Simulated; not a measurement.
# Mn6Ge6Zr, r2SCAN: a self-consistent calculation at fixed positions

Program: an electronic-structure code (development build), plane waves with its own PAW datasets. The cell matches entry 1521308 of the Crystallography Open Database, at 1.044 times its volume per atom.

## Input

Lengths are in Å, energies in eV and positions fractional. Keys for the starting density, mixing and convergence are left out.

```yaml
crystal:
  lattice:
    - [2.60849, 4.518035, 0.0]
    - [-2.60849, 4.518035, 0.0]
    - [0.0, 0.0, 8.222173]
  atoms:
    - { symbol: Mn, position: [0.5, 0.5, 0.252] }
    - { symbol: Mn, position: [0.5, 0.0, 0.252] }
    - { symbol: Mn, position: [0.0, 0.5, 0.252] }
    - { symbol: Mn, position: [0.0, 0.5, 0.748] }
    - { symbol: Mn, position: [0.5, 0.0, 0.748] }
    - { symbol: Mn, position: [0.5, 0.5, 0.748] }
    - { symbol: Ge, position: [0.3333, 0.3334, 0.5] }
    - { symbol: Ge, position: [0.6666, 0.6667, 0.5] }
    - { symbol: Zr, position: [0.0, 0.0, 0.5] }
    - { symbol: Ge, position: [0.0, 0.0, 0.163] }
    - { symbol: Ge, position: [0.0, 0.0, 0.837] }
    - { symbol: Ge, position: [0.3333, 0.3334, 0.0] }
    - { symbol: Ge, position: [0.6666, 0.6667, 0.0] }
kpoints:
  mp_grid: { grid: [4, 4, 3], shift: [0.0, 0.0, 0.0] }
magnetization:
  spin_polarized: false
scf:
  occupations: { method: methfessel_paxton, width: 0.0974 }
  lower_state_search: "off"
hamiltonian:
  pseudopotentials: { kind: paw }
  xc: r2scan
basis:
  ecutwfc: 500
```

## Result

- Free energy: -53434.2161 eV per cell, -4110.3243 eV per atom (its zero depends on the PAW datasets)
- Energy extrapolated to zero smearing: -53434.2177 eV per cell
- Valence electrons: 186
- k-points at the start of the run: 14
- Spin: not polarised

Electrons near each atom are the smooth valence density's integral over a sphere (radii in Å: Mn 1.40, Ge 1.40, Zr 1.40). The spheres may overlap, only waves up to 11 Å⁻¹ are summed, and the values aren't ionic charges.

| Atom | Electrons |
|---|---|
| Mn 1 | 14.76 |
| Mn 2 | 14.76 |
| Mn 3 | 14.76 |
| Mn 4 | 14.76 |
| Mn 5 | 14.76 |
| Mn 6 | 14.76 |
| Ge 7 | 13.26 |
| Ge 8 | 13.26 |
| Zr 9 | 9.86 |
| Ge 10 | 12.97 |
| Ge 11 | 12.97 |
| Ge 12 | 13.06 |
| Ge 13 | 13.06 |

Long-wave Fourier components of the smooth valence density, as its integral over the cell times exp(-iG·r), in electrons:

| h k l | d, Å | Re | Im |
|---|---|---|---|
| 0 0 1 | 8.222 | 1.90 | 0.00 |
| 0 1 0 | 4.518 | -16.8 | 0.01 |
| 1 0 0 | 4.518 | -16.8 | -0.01 |
| 1 1 0 | 4.518 | -16.8 | 0.00 |
| 0 0 2 | 4.111 | -30.7 | 0.00 |
| 0 1 1 | 3.960 | 4.16 | 0.00 |
| 0 1 -1 | 3.960 | 4.16 | 0.00 |
| 1 0 1 | 3.960 | 4.16 | 0.00 |
| 1 0 -1 | 3.960 | 4.16 | 0.00 |
| 1 1 1 | 3.960 | 4.16 | 0.00 |
| 1 1 -1 | 3.960 | 4.16 | 0.00 |
| 0 1 2 | 3.041 | -1.47 | 0.01 |
| 0 1 -2 | 3.041 | -1.47 | 0.01 |
| 1 0 2 | 3.041 | -1.47 | -0.01 |

This state isn't known to be the ground state.
